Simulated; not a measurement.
# HgSm, PBE +U: a self-consistent calculation at fixed positions

Program: an electronic-structure code (development build), plane waves with its own PAW datasets. The cell is a known structure type with other elements put in, then strained and with its atoms displaced. It was generated, and needn't be a real material.

## Input

Lengths are in Å, energies in eV and positions fractional. Keys for the starting density, mixing and convergence are left out.

```yaml
crystal:
  lattice:
    - [3.756803, -0.091751, -0.101894]
    - [-0.091751, 3.74852, -0.193537]
    - [-0.101894, -0.193537, 3.889657]
  atoms:
    - { symbol: Hg, position: [0.965589, 0.013892, 0.011017] }
    - { symbol: Sm, position: [0.452326, 0.444336, 0.492132] }
kpoints:
  mp_grid: { grid: [5, 5, 5], shift: [0.0, 0.0, 0.5] }
magnetization:
  spin_polarized: true
scf:
  occupations: { method: gaussian, width: 0.0578 }
hamiltonian:
  pseudopotentials: { kind: paw }
  xc: pbe
  hubbard:
    projectors: all-electron-ortho-atomic
    sites: [{ species: Sm, l: f, u: 4.54, j: 0.86 }]
basis:
  ecutwfc: 420
```

## Result

- Free energy: -22058.3532 eV per cell, -11029.1766 eV per atom (its zero depends on the PAW datasets)
- Energy extrapolated to zero smearing: -22058.3522 eV per cell
- Valence electrons: 36
- k-points at the start of the run: 63
- Spin: collinear
- Total spin moment of the cell: about 6.0 μB

Electrons near each atom are the smooth valence density's integral over a sphere (radii in Å: Hg 1.40, Sm 1.40). The spheres may overlap, only waves up to 11 Å⁻¹ are summed, and the values aren't ionic charges. The spin moments are the program's own, from other spheres that don't overlap.

| Atom | Electrons | Spin moment, μB |
|---|---|---|
| Hg 1 | 18.69 | 0.01 |
| Sm 2 | 13.83 | 5.75 |

Eigenvalues of the Hubbard occupation matrices (spin up; spin down):

- Sm 2 4f: 0.00 0.93 0.96 0.98 0.98 0.99 0.99; 0.00 0.00 0.00 0.00 0.00 0.00 0.00

Long-wave Fourier components of the smooth valence density, as its integral over the cell times exp(-iG·r), in electrons:

| h k l | d, Å | Re | Im |
|---|---|---|---|
| 0 0 1 | 3.870 | 4.13 | -1.58 |
| 1 0 0 | 3.749 | 4.25 | 0.03 |
| 0 1 0 | 3.730 | 4.70 | -4.90 |
| 0 1 -1 | 2.836 | 19.8 | 2.24 |
| 1 0 -1 | 2.773 | 19.0 | 5.29 |
| 1 -1 0 | 2.717 | 18.8 | 3.01 |
| 1 0 1 | 2.619 | 18.1 | 4.21 |
| 1 1 0 | 2.577 | 16.7 | 5.91 |
| 0 1 1 | 2.557 | 17.4 | 1.21 |
| 1 1 -1 | 2.263 | 3.68 | -1.84 |
| 1 -1 1 | 2.260 | 2.48 | 2.13 |
| 1 -1 -1 | 2.189 | 2.06 | 3.82 |
| 1 1 1 | 2.043 | 3.72 | -3.06 |
| 0 0 2 | 1.935 | 12.1 | -0.53 |

This state isn't known to be the ground state. An open f shell has many self-consistent states, and a run often ends in a higher one.
